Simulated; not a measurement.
# Pt2Ga4, r2SCAN: a self-consistent calculation at fixed positions

Program: an electronic-structure code (development build), plane waves with its own PAW datasets. The cell is disordered. It was generated, and needn't be a real material.

## Input

Lengths are in Å, energies in eV and positions fractional. Keys for the starting density, mixing and convergence are left out.

```yaml
crystal:
  lattice:
    - [4.592604, 0.028824, 0.417656]
    - [-0.381356, 4.897285, -0.394736]
    - [-0.154419, 0.022567, 4.634637]
  atoms:
    - { symbol: Pt, position: [0.274112, 0.393769, 0.037555] }
    - { symbol: Pt, position: [0.561424, 0.709467, 0.539528] }
    - { symbol: Ga, position: [0.38969, 0.904325, 0.066322] }
    - { symbol: Ga, position: [0.750531, 0.279011, 0.235722] }
    - { symbol: Ga, position: [0.965931, 0.107656, 0.657971] }
    - { symbol: Ga, position: [0.875679, 0.726483, 0.998414] }
kpoints:
  mp_grid: { grid: [4, 4, 4], shift: [0.0, 0.5, 0.5] }
magnetization:
  spin_polarized: false
scf:
  occupations: { method: methfessel_paxton, width: 0.1623 }
  lower_state_search: "off"
hamiltonian:
  pseudopotentials: { kind: paw }
  xc: r2scan
basis:
  ecutwfc: 500
```

## Result

- Free energy: -40235.6739 eV per cell, -6705.9457 eV per atom (its zero depends on the PAW datasets)
- Energy extrapolated to zero smearing: -40235.6744 eV per cell
- Valence electrons: 88
- k-points at the start of the run: 32
- Spin: not polarised

Electrons near each atom are the smooth valence density's integral over a sphere (radii in Å: Pt 1.40, Ga 1.40). The spheres may overlap, only waves up to 11 Å⁻¹ are summed, and the values aren't ionic charges.

| Atom | Electrons |
|---|---|
| Pt 1 | 17.17 |
| Pt 2 | 17.03 |
| Ga 3 | 12.42 |
| Ga 4 | 12.31 |
| Ga 5 | 11.99 |
| Ga 6 | 12.31 |

Long-wave Fourier components of the smooth valence density, as its integral over the cell times exp(-iG·r), in electrons:

| h k l | d, Å | Re | Im |
|---|---|---|---|
| 0 1 0 | 4.901 | -1.23 | 4.53 |
| 0 0 1 | 4.619 | 15.8 | -5.84 |
| 1 0 0 | 4.591 | -5.50 | 5.07 |
| 0 1 -1 | 3.483 | 2.32 | -8.08 |
| 1 -1 0 | 3.482 | 8.89 | 15.4 |
| 1 0 1 | 3.344 | 5.37 | -6.49 |
| 0 1 1 | 3.252 | -11.1 | 4.78 |
| 1 1 0 | 3.233 | 0.17 | -10.7 |
| 1 0 -1 | 3.175 | 2.22 | -22.7 |
| 1 -1 1 | 2.906 | -13.3 | 3.78 |
| 1 -1 -1 | 2.670 | 2.53 | -28.4 |
| 1 1 -1 | 2.659 | -18.1 | 17.1 |
| 1 1 1 | 2.638 | -13.0 | 16.4 |
| 0 2 0 | 2.451 | -16.2 | 4.45 |

This state isn't known to be the ground state.
